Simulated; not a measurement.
# Al2MnTe4, PBE with spin-orbit coupling: a self-consistent calculation at fixed positions

Program: an electronic-structure code (development build), plane waves with its own PAW datasets. The cell is a known structure type with other elements put in, at an estimated volume. It was generated, and needn't be a real material.

## Input

Lengths are in Å, energies in eV and positions fractional. Keys for the starting density, mixing and convergence are left out.

```yaml
crystal:
  lattice:
    - [0.0, 5.872874, 0.0]
    - [5.872874, 0.0, 0.0]
    - [2.936437, 2.936437, -5.98108]
  atoms:
    - { symbol: Al, position: [0.5, 0.5, 0.0] }
    - { symbol: Mn, position: [0.0, 0.0, 0.0] }
    - { symbol: Al, position: [0.75, 0.25, 0.5] }
    - { symbol: Te, position: [0.375, 0.375, 0.75] }
    - { symbol: Te, position: [0.625, 0.125, 0.25] }
    - { symbol: Te, position: [0.875, 0.875, 0.75] }
    - { symbol: Te, position: [0.125, 0.625, 0.25] }
kpoints:
  mp_grid: { grid: [4, 4, 3], shift: [0.5, 0.5, 0.5] }
magnetization:
  noncollinear: true
  spin_orbit: true
scf:
  occupations: { method: fermi_dirac, width: 0.1407 }
hamiltonian:
  pseudopotentials: { kind: paw_fr }
  xc: pbe
basis:
  ecutwfc: 420
```

## Result

- Free energy: -32904.8401 eV per cell, -4700.6914 eV per atom (its zero depends on the PAW datasets)
- Energy extrapolated to zero smearing: -32904.5696 eV per cell
- Valence electrons: 85
- k-points at the start of the run: 24
- Spin: spinor wavefunctions, with every site's spin moment under 0.01 μB

Electrons near each atom are the smooth valence density's integral over a sphere (radii in Å: Al 1.40, Mn 1.40, Te 1.40). The spheres may overlap, only waves up to 11 Å⁻¹ are summed, and the values aren't ionic charges.

| Atom | Electrons |
|---|---|
| Al 1 | 2.25 |
| Mn 2 | 14.46 |
| Al 3 | 2.26 |
| Te 4 | 14.26 |
| Te 5 | 14.26 |
| Te 6 | 14.26 |
| Te 7 | 14.26 |

Long-wave Fourier components of the smooth valence density, as its integral over the cell times exp(-iG·r), in electrons:

| h k l | d, Å | Re | Im |
|---|---|---|---|
| 0 0 1 | 5.981 | 13.5 | 0.00 |
| 0 1 0 | 5.272 | 11.4 | -1.65 |
| 0 1 1 | 5.272 | 11.4 | 1.65 |
| 1 0 0 | 5.272 | 11.4 | 1.65 |
| 1 0 1 | 5.272 | 11.4 | -1.65 |
| 1 1 1 | 4.153 | 12.1 | 0.00 |
| 1 -1 0 | 4.153 | 12.1 | 0.00 |
| 1 1 0 | 3.411 | 12.7 | 41.7 |
| 1 1 2 | 3.411 | 12.7 | -41.7 |
| 1 -1 1 | 3.411 | 12.7 | 41.7 |
| 1 -1 -1 | 3.411 | 12.7 | -41.7 |
| 0 1 2 | 3.299 | 10.3 | -0.57 |
| 0 1 -1 | 3.299 | 10.3 | 0.57 |
| 1 0 2 | 3.299 | 10.3 | 0.57 |

A later search on this cell and these settings reached a state 239 meV per atom lower, so the state above isn't the ground state.
